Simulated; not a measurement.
# Ru2Lu2, r2SCAN: a self-consistent calculation at fixed positions

Program: an electronic-structure code (development build), plane waves with its own PAW datasets. The cell is strained, with displaced atoms. It was generated, and needn't be a real material.

## Input

Lengths are in Å, energies in eV and positions fractional. Keys for the starting density, mixing and convergence are left out.

```yaml
crystal:
  lattice:
    - [6.803541, -0.034812, 0.034388]
    - [-0.017406, 3.409606, -0.013047]
    - [0.017194, -0.013047, 3.417678]
  atoms:
    - { symbol: Ru, position: [0.226087, 0.525768, 0.535446] }
    - { symbol: Ru, position: [0.760369, 0.428883, 0.620467] }
    - { symbol: Lu, position: [0.007736, 0.072812, 0.053483] }
    - { symbol: Lu, position: [0.497868, 0.976784, 0.001258] }
kpoints:
  mp_grid: { grid: [3, 5, 5], shift: [0.0, 0.5, 0.5] }
magnetization:
  spin_polarized: false
scf:
  occupations: { method: fermi_dirac, width: 0.0301 }
  lower_state_search: "off"
hamiltonian:
  pseudopotentials: { kind: paw }
  xc: r2scan
basis:
  ecutwfc: 500
```

## Result

- Free energy: -41269.9492 eV per cell, -10317.4873 eV per atom (its zero depends on the PAW datasets)
- Energy extrapolated to zero smearing: -41269.9461 eV per cell
- Valence electrons: 82
- k-points at the start of the run: 38
- Spin: not polarised

Electrons near each atom are the smooth valence density's integral over a sphere (radii in Å: Ru 1.40, Lu 1.40). The spheres may overlap, only waves up to 11 Å⁻¹ are summed, and the values aren't ionic charges.

| Atom | Electrons |
|---|---|
| Ru 1 | 15.14 |
| Ru 2 | 15.16 |
| Lu 3 | 23.17 |
| Lu 4 | 22.97 |

Long-wave Fourier components of the smooth valence density, as the integral over the cell of the density times exp(-iG·r), in electrons:

| h k l | d, Å | Re | Im |
|---|---|---|---|
| 1 0 0 | 6.803 | 3.11 | -1.27 |
| 0 0 1 | 3.417 | 17.5 | 3.64 |
| 0 1 0 | 3.409 | 14.4 | -8.45 |
| 2 0 0 | 3.401 | 15.7 | -3.10 |
| 1 0 1 | 3.066 | -7.81 | -3.49 |
| 1 -1 0 | 3.061 | -9.16 | 10.0 |
| 1 0 -1 | 3.042 | 2.04 | 6.16 |
| 1 1 0 | 3.036 | 1.88 | -10.4 |
| 2 0 1 | 2.423 | 40.8 | -11.3 |
| 0 1 -1 | 2.423 | 39.9 | 8.11 |
| 2 -1 0 | 2.420 | 41.9 | 2.71 |
| 0 1 1 | 2.405 | 39.3 | -13.7 |
| 2 0 -1 | 2.399 | 41.8 | 12.2 |
| 2 1 0 | 2.396 | 41.7 | -1.83 |

This state isn't known to be the ground state.
